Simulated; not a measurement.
# Nb24Pb8, r2SCAN: a self-consistent calculation at fixed positions

Program: an electronic-structure code (development build), plane waves with its own PAW datasets. The cell is disordered. It was generated, and needn't be a real material.

## Input

Lengths are in Å, energies in eV and positions fractional. Keys for the starting density, mixing and convergence are left out.

```yaml
crystal:
  lattice:
    - [7.986113, 0.038681, 5.62424]
    - [-2.193507, 9.33782, -0.136939]
    - [-1.696379, 0.839094, 7.63446]
  atoms:
    - { symbol: Nb, position: [0.65631, 0.418496, 0.164751] }
    - { symbol: Nb, position: [0.403988, 0.609032, 0.430362] }
    - { symbol: Nb, position: [0.999592, 0.732044, 0.170747] }
    - { symbol: Nb, position: [0.752391, 0.507951, 0.436067] }
    - { symbol: Nb, position: [0.853242, 0.197284, 0.046087] }
    - { symbol: Nb, position: [0.103127, 0.285671, 0.364837] }
    - { symbol: Nb, position: [0.881992, 0.371863, 0.652829] }
    - { symbol: Nb, position: [0.126848, 0.466383, 0.75077] }
    - { symbol: Nb, position: [0.578859, 0.003023, 0.104489] }
    - { symbol: Nb, position: [0.187027, 0.198202, 0.848382] }
    - { symbol: Nb, position: [0.027479, 0.922079, 0.848458] }
    - { symbol: Nb, position: [0.087076, 0.987665, 0.462882] }
    - { symbol: Nb, position: [0.279397, 0.897765, 0.137212] }
    - { symbol: Nb, position: [0.797686, 0.125429, 0.439107] }
    - { symbol: Nb, position: [0.699046, 0.557088, 0.797899] }
    - { symbol: Nb, position: [0.599042, 0.905501, 0.784619] }
    - { symbol: Nb, position: [0.986434, 0.439486, 0.144878] }
    - { symbol: Nb, position: [0.568499, 0.888024, 0.45189] }
    - { symbol: Nb, position: [0.355505, 0.672024, 0.830906] }
    - { symbol: Nb, position: [0.250648, 0.819895, 0.590637] }
    - { symbol: Nb, position: [0.809682, 0.806522, 0.503068] }
    - { symbol: Nb, position: [0.403458, 0.435308, 0.081672] }
    - { symbol: Nb, position: [0.450929, 0.431663, 0.70903] }
    - { symbol: Nb, position: [0.204061, 0.593276, 0.249528] }
    - { symbol: Pb, position: [0.751178, 0.805688, 0.147741] }
    - { symbol: Pb, position: [0.368425, 0.154125, 0.212983] }
    - { symbol: Pb, position: [0.929306, 0.626372, 0.906251] }
    - { symbol: Pb, position: [0.864899, 0.085498, 0.7437] }
    - { symbol: Pb, position: [0.991245, 0.011586, 0.180815] }
    - { symbol: Pb, position: [0.459301, 0.132808, 0.833524] }
    - { symbol: Pb, position: [0.010261, 0.666554, 0.546116] }
    - { symbol: Pb, position: [0.399886, 0.258654, 0.485306] }
kpoints:
  mp_grid: { grid: [2, 2, 3], shift: [0.5, 0.0, 0.0] }
magnetization:
  spin_polarized: false
scf:
  occupations: { method: fermi_dirac, width: 0.0784 }
  lower_state_search: "off"
hamiltonian:
  pseudopotentials: { kind: paw }
  xc: r2scan
basis:
  ecutwfc: 500
```

## Result

- Free energy: -204862.3215 eV per cell, -6401.9475 eV per atom (its zero depends on the PAW datasets)
- Energy extrapolated to zero smearing: -204862.0236 eV per cell
- Valence electrons: 424
- k-points at the start of the run: 6
- Spin: not polarised

Electrons near each atom are the smooth valence density's integral over a sphere (radii in Å: Nb 1.40, Pb 1.40). The spheres may overlap, only waves up to 11 Å⁻¹ are summed, and the values aren't ionic charges.

| Atom | Electrons |
|---|---|
| Nb 1 | 11.34 |
| Nb 2 | 11.25 |
| Nb 3 | 11.78 |
| Nb 4 | 11.46 |
| Nb 5 | 11.42 |
| Nb 6 | 11.42 |
| Nb 7 | 11.50 |
| Nb 8 | 11.45 |
| Nb 9 | 11.53 |
| Nb 10 | 11.47 |
| Nb 11 | 11.68 |
| Nb 12 | 11.66 |
| Nb 13 | 11.47 |
| Nb 14 | 11.40 |
| Nb 15 | 11.57 |
| Nb 16 | 11.50 |
| Nb 17 | 11.52 |
| Nb 18 | 11.54 |
| Nb 19 | 11.27 |
| Nb 20 | 11.46 |
| Nb 21 | 11.70 |
| Nb 22 | 11.51 |
| Nb 23 | 11.58 |
| Nb 24 | 11.58 |
| Pb 25 | 12.45 |
| Pb 26 | 12.66 |
| Pb 27 | 12.72 |
| Pb 28 | 12.61 |
| Pb 29 | 12.70 |
| Pb 30 | 12.34 |
| Pb 31 | 12.71 |
| Pb 32 | 12.40 |

Long-wave Fourier components of the smooth valence density, as its integral over the cell times exp(-iG·r), in electrons:

| h k l | d, Å | Re | Im |
|---|---|---|---|
| 0 1 0 | 9.153 | 1.10 | 9.45 |
| 1 0 0 | 8.694 | 28.0 | 2.81 |
| 1 -1 0 | 7.364 | 7.47 | -5.52 |
| 1 0 1 | 7.152 | -4.29 | -5.19 |
| 0 0 1 | 7.063 | -3.84 | -4.93 |
| 0 1 1 | 6.359 | 5.44 | -19.5 |
| 1 1 1 | 5.684 | -3.08 | 6.37 |
| 1 1 0 | 5.600 | -5.81 | 19.5 |
| 1 -1 1 | 5.589 | -13.3 | -9.67 |
| 0 1 -1 | 5.049 | 5.86 | -0.14 |
| 1 -1 -1 | 4.716 | 2.78 | -5.79 |
| 2 0 1 | 4.688 | 6.88 | 11.0 |
| 1 0 -1 | 4.613 | 1.44 | 5.91 |
| 1 -2 0 | 4.587 | 1.02 | 30.7 |

This state isn't known to be the ground state.
